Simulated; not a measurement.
# Li6Tb2Tl4, r2SCAN +U: a self-consistent calculation at fixed positions

Program: an electronic-structure code (development build), plane waves with its own PAW datasets. The cell is a known structure type with other elements put in, at an estimated volume. It was generated, and needn't be a real material.

## Input

Lengths are in Å, energies in eV and positions fractional. Keys for the starting density, mixing and convergence are left out.

```yaml
crystal:
  lattice:
    - [9.05899953, 0.0, 0.0]
    - [-2.26474988, 3.92266552, 0.0]
    - [0.0, 0.0, 7.170963]
  atoms:
    - { symbol: Li, position: [0.16665, 0.6667, 0.647] }
    - { symbol: Li, position: [0.66665, 0.6667, 0.647] }
    - { symbol: Li, position: [0.33335, 0.3333, 0.353] }
    - { symbol: Li, position: [0.83335, 0.3333, 0.353] }
    - { symbol: Li, position: [0.0, 0.0, 0.5] }
    - { symbol: Li, position: [0.5, 0.0, 0.5] }
    - { symbol: Tb, position: [0.0, 0.0, 0.0] }
    - { symbol: Tb, position: [0.5, 0.0, 0.0] }
    - { symbol: Tl, position: [0.16665, 0.6667, 0.24492] }
    - { symbol: Tl, position: [0.66665, 0.6667, 0.24492] }
    - { symbol: Tl, position: [0.33335, 0.3333, 0.75508] }
    - { symbol: Tl, position: [0.83335, 0.3333, 0.75508] }
kpoints:
  mp_grid: { grid: [3, 5, 3], shift: [0.5, 0.0, 0.0] }
magnetization:
  spin_polarized: true
scf:
  occupations: { method: fermi_dirac }
hamiltonian:
  pseudopotentials: { kind: paw }
  xc: r2scan
  hubbard:
    projectors: all-electron-ortho-atomic
    sites: [{ species: Tb, l: f, u_eff: 7.11 }]
basis:
  ecutwfc: 500
```

## Result

- Free energy: -66981.8987 eV per cell, -5581.8249 eV per atom (its zero depends on the PAW datasets)
- Energy extrapolated to zero smearing: -66981.7953 eV per cell
- Valence electrons: 108
- k-points at the start of the run: 23 (the crystal's symmetry wasn't imposed)
- Spin: collinear
- Total spin moment of the cell: about 0.0 μB

Electrons near each atom are the smooth valence density's integral over a sphere (radii in Å: Li 1.40, Tb 1.40, Tl 1.40). The spheres may overlap, only waves up to 11 Å⁻¹ are summed, and the values aren't ionic charges. The spin moments are the program's own, from other spheres that don't overlap.

| Atom | Electrons | Spin moment, μB |
|---|---|---|
| Li 1 | 2.78 | 0.01 |
| Li 2 | 2.78 | -0.01 |
| Li 3 | 2.78 | -0.01 |
| Li 4 | 2.78 | 0.01 |
| Li 5 | 2.61 | 0.01 |
| Li 6 | 2.61 | -0.01 |
| Tb 7 | 16.62 | -6.31 |
| Tb 8 | 16.62 | 6.31 |
| Tl 9 | 11.45 | -0.02 |
| Tl 10 | 11.45 | 0.02 |
| Tl 11 | 11.45 | 0.02 |
| Tl 12 | 11.45 | -0.02 |

Long-wave Fourier components of the smooth valence density, as its integral over the cell times exp(-iG·r), in electrons:

| h k l | d, Å | Re | Im |
|---|---|---|---|
| 0 0 1 | 7.171 | 23.7 | 0.00 |
| 0 1 0 | 3.923 | 9.62 | 0.00 |
| 2 0 0 | 3.923 | 9.62 | 0.00 |
| 2 -1 0 | 3.923 | 9.59 | 0.00 |
| 0 0 2 | 3.586 | -5.26 | 0.00 |
| 0 1 1 | 3.441 | 44.9 | 0.00 |
| 0 1 -1 | 3.441 | 1.15 | 0.00 |
| 2 0 1 | 3.441 | 1.15 | 0.00 |
| 2 0 -1 | 3.441 | 44.9 | 0.00 |
| 2 -1 1 | 3.441 | 44.9 | 0.00 |
| 2 -1 -1 | 3.441 | 1.16 | 0.00 |
| 0 1 2 | 2.647 | 43.7 | 0.00 |
| 0 1 -2 | 2.647 | 29.7 | 0.00 |
| 2 0 2 | 2.647 | 29.6 | 0.00 |

This state isn't known to be the ground state. An open f shell has many self-consistent states, and a run often ends in a higher one.
